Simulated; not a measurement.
# ZnSe, a composed functional: a self-consistent calculation at fixed positions

Program: an electronic-structure code (development build), plane waves with its own PAW datasets. The cell is a slab in vacuum. It was generated, and needn't be a real material.

## Input

Lengths are in Å, energies in eV and positions fractional. Keys for the starting density, mixing and convergence are left out.

```yaml
crystal:
  lattice:
    - [3.956983, 0.0, 0.0]
    - [2.006856, 3.427391, 0.0]
    - [0.0, 0.0, 17.98435011]
  atoms:
    - { symbol: Zn, position: [0.105386, 0.067435, 0.47263315] }
    - { symbol: Se, position: [0.484502, 0.404308, 0.52736685] }
kpoints:
  mp_grid: { grid: [5, 5, 1], shift: [0.0, 0.5, 0.0] }
magnetization:
  spin_polarized: false
scf:
  occupations: { method: fermi_dirac, width: 0.015 }
  lower_state_search: "off"
hamiltonian:
  pseudopotentials: { kind: paw }
  xc: { exchange: rpbe, correlation: lyp }
efield:
  axis: 3
  dipole_correction: true
basis:
  ecutwfc: 420
```

## Result

- Free energy: -8800.6628 eV per cell, -4400.3314 eV per atom (its zero depends on the PAW datasets)
- Energy extrapolated to zero smearing: -8800.6628 eV per cell
- Valence electrons: 28
- k-points at the start of the run: 13
- Spin: not polarised

Electrons near each atom are the smooth valence density's integral over a sphere (radii in Å: Zn 1.40, Se 1.40). The spheres may overlap, only waves up to 11 Å⁻¹ are summed, and the values aren't ionic charges.

| Atom | Electrons |
|---|---|
| Zn 1 | 11.14 |
| Se 2 | 14.99 |

Long-wave Fourier components of the smooth valence density, as its integral over the cell times exp(-iG·r), in electrons:

| h k l | d, Å | Re | Im |
|---|---|---|---|
| 0 0 1 | 17.984 | -27.2 | 0.72 |
| 0 0 2 | 8.992 | 25.1 | -1.35 |
| 0 0 3 | 5.995 | -21.9 | 1.80 |
| 0 0 4 | 4.496 | 18.0 | -2.04 |
| 0 0 5 | 3.597 | -14.0 | 2.09 |
| 1 1 0 | 3.439 | 13.2 | -0.31 |
| 0 1 0 | 3.427 | -1.61 | -10.4 |
| 1 0 0 | 3.415 | -4.72 | -6.61 |
| 1 1 1 | 3.378 | -15.5 | 1.13 |
| 1 1 -1 | 3.378 | -10.3 | -0.49 |
| 0 1 1 | 3.367 | 2.05 | 7.12 |
| 0 1 -1 | 3.367 | 1.05 | 13.1 |
| 1 0 1 | 3.355 | 3.86 | 3.32 |
| 1 0 -1 | 3.355 | 5.32 | 9.61 |

This state isn't known to be the ground state.
